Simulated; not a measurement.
# Pd3Tl3Y3, a composed functional: a self-consistent calculation at fixed positions

Program: an electronic-structure code (development build), plane waves with its own PAW datasets. The cell is strained, with displaced atoms. It was generated, and needn't be a real material.

## Input

Lengths are in Å, energies in eV and positions fractional. Keys for the starting density, mixing and convergence are left out.

```yaml
crystal:
  lattice:
    - [3.926651, 6.809318, -0.005003]
    - [-3.914366, 6.802225, -0.002187]
    - [-0.001363, -0.00201, 3.748657]
  atoms:
    - { symbol: Pd, position: [0.995202, 0.019356, 0.499769] }
    - { symbol: Tl, position: [0.266348, 0.754582, 0.99112] }
    - { symbol: Tl, position: [0.746973, 0.001549, 0.972161] }
    - { symbol: Tl, position: [0.986135, 0.251167, 0.042332] }
    - { symbol: Pd, position: [0.321023, 0.340046, 0.047025] }
    - { symbol: Pd, position: [0.678869, 0.654054, 0.025277] }
    - { symbol: "Y", position: [0.567892, 0.42892, 0.484396] }
    - { symbol: "Y", position: [0.422022, 0.998955, 0.525898] }
    - { symbol: "Y", position: [0.992208, 0.602463, 0.477112] }
kpoints:
  mp_grid: { grid: [2, 2, 3], shift: [0, 0, 0] }
magnetization:
  spin_polarized: false
scf:
  occupations: { method: methfessel_paxton, width: 0.0125 }
hamiltonian:
  pseudopotentials: { kind: paw }
  xc:
    exchange: hjs_pbesol
    correlation: pbesol
    exx: { coeff: 0.235, omega: 0.16 }
basis:
  ecutwfc: 420
```

## Result

The hybrid ran on the mesh above. Its free energy and density were then corrected to a 3×3×5 mesh, by adding the change that a PBEsol run showed between the two meshes.

- Free energy: -66223.1092 eV per cell, -7358.1232 eV per atom (its zero depends on the PAW datasets)
- Valence electrons: 126
- k-points at the start of the run: 8
- Spin: not polarised

Electrons near each atom are the smooth valence density's integral over a sphere (radii in Å: Pd 1.40, Tl 1.40, Y 1.40). The spheres may overlap, only waves up to 11 Å⁻¹ are summed, and the values aren't ionic charges.

| Atom | Electrons |
|---|---|
| Pd 1 | 17.54 |
| Tl 2 | 11.46 |
| Tl 3 | 11.46 |
| Tl 4 | 11.51 |
| Pd 5 | 17.35 |
| Pd 6 | 17.40 |
| Y 7 | 8.81 |
| Y 8 | 8.76 |
| Y 9 | 8.78 |

Long-wave Fourier components of the smooth valence density, as its integral over the cell times exp(-iG·r), in electrons:

| h k l | d, Å | Re | Im |
|---|---|---|---|
| 1 1 0 | 6.806 | 4.99 | -2.31 |
| 1 0 0 | 6.800 | 4.84 | 1.46 |
| 0 1 0 | 6.789 | 3.29 | -0.86 |
| 2 1 0 | 3.930 | 23.9 | -6.08 |
| 1 2 0 | 3.924 | 24.2 | 2.32 |
| 1 -1 0 | 3.921 | 24.5 | 7.23 |
| 0 0 1 | 3.749 | 18.7 | -6.97 |
| 2 2 0 | 3.403 | 3.84 | -6.54 |
| 2 0 0 | 3.400 | 1.98 | 4.46 |
| 0 2 0 | 3.394 | 5.85 | -4.04 |
| 1 1 -1 | 3.285 | -12.1 | -3.29 |
| 1 0 -1 | 3.284 | -10.7 | 1.33 |
| 1 1 1 | 3.282 | -14.0 | 1.65 |
| 0 1 1 | 3.282 | -17.9 | 7.34 |

This state isn't known to be the ground state.
